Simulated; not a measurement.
# ONd, BLYP: a self-consistent calculation at fixed positions

Program: an electronic-structure code (development build), plane waves with its own PAW datasets. The cell is a known structure type with other elements put in, at an estimated volume. It was generated, and needn't be a real material.

## Input

Lengths are in Å, energies in eV and positions fractional. Keys for the starting density, mixing and convergence are left out.

```yaml
crystal:
  lattice:
    - [0.0, 2.504714, 2.504714]
    - [2.504714, 0.0, 2.504714]
    - [2.504714, 2.504714, 0.0]
  atoms:
    - { symbol: O, position: [0.5, 0.5, 0.5] }
    - { symbol: Nd, position: [0.0, 0.0, 0.0] }
kpoints:
  mp_grid: { grid: [6, 6, 6], shift: [0.0, 0.0, 0.0] }
magnetization:
  spin_polarized: false
scf:
  occupations: { method: fermi_dirac, width: 0.0827 }
  lower_state_search: "off"
hamiltonian:
  pseudopotentials: { kind: paw }
  xc: blyp
basis:
  ecutwfc: 420
```

## Result

- Free energy: -7922.1861 eV per cell, -3961.0930 eV per atom (its zero depends on the PAW datasets)
- Energy extrapolated to zero smearing: -7922.0164 eV per cell
- Valence electrons: 20
- k-points at the start of the run: 16
- Spin: not polarised

Electrons near each atom are the smooth valence density's integral over a sphere (radii in Å: O 0.95, Nd 1.40). The spheres may overlap, only waves up to 11 Å⁻¹ are summed, and the values aren't ionic charges.

| Atom | Electrons |
|---|---|
| O 1 | 5.67 |
| Nd 2 | 11.69 |

Long-wave Fourier components of the smooth valence density, as its integral over the cell times exp(-iG·r), in electrons:

| h k l | d, Å | Re | Im |
|---|---|---|---|
| 0 0 1 | 2.892 | 1.90 | 0.00 |
| 0 1 0 | 2.892 | 1.90 | 0.00 |
| 1 0 0 | 2.892 | 1.90 | 0.00 |
| 1 1 1 | 2.892 | 1.90 | 0.00 |
| 0 1 1 | 2.505 | 9.01 | 0.00 |
| 1 0 1 | 2.505 | 9.01 | 0.00 |
| 1 1 0 | 2.505 | 9.01 | 0.00 |
| 0 1 -1 | 1.771 | 4.68 | 0.00 |
| 1 0 -1 | 1.771 | 4.68 | 0.00 |
| 1 1 2 | 1.771 | 4.68 | 0.00 |
| 1 2 1 | 1.771 | 4.68 | 0.00 |
| 1 -1 0 | 1.771 | 4.68 | 0.00 |
| 2 1 1 | 1.771 | 4.68 | 0.00 |
| 0 1 2 | 1.510 | -0.73 | 0.00 |

This state isn't known to be the ground state.
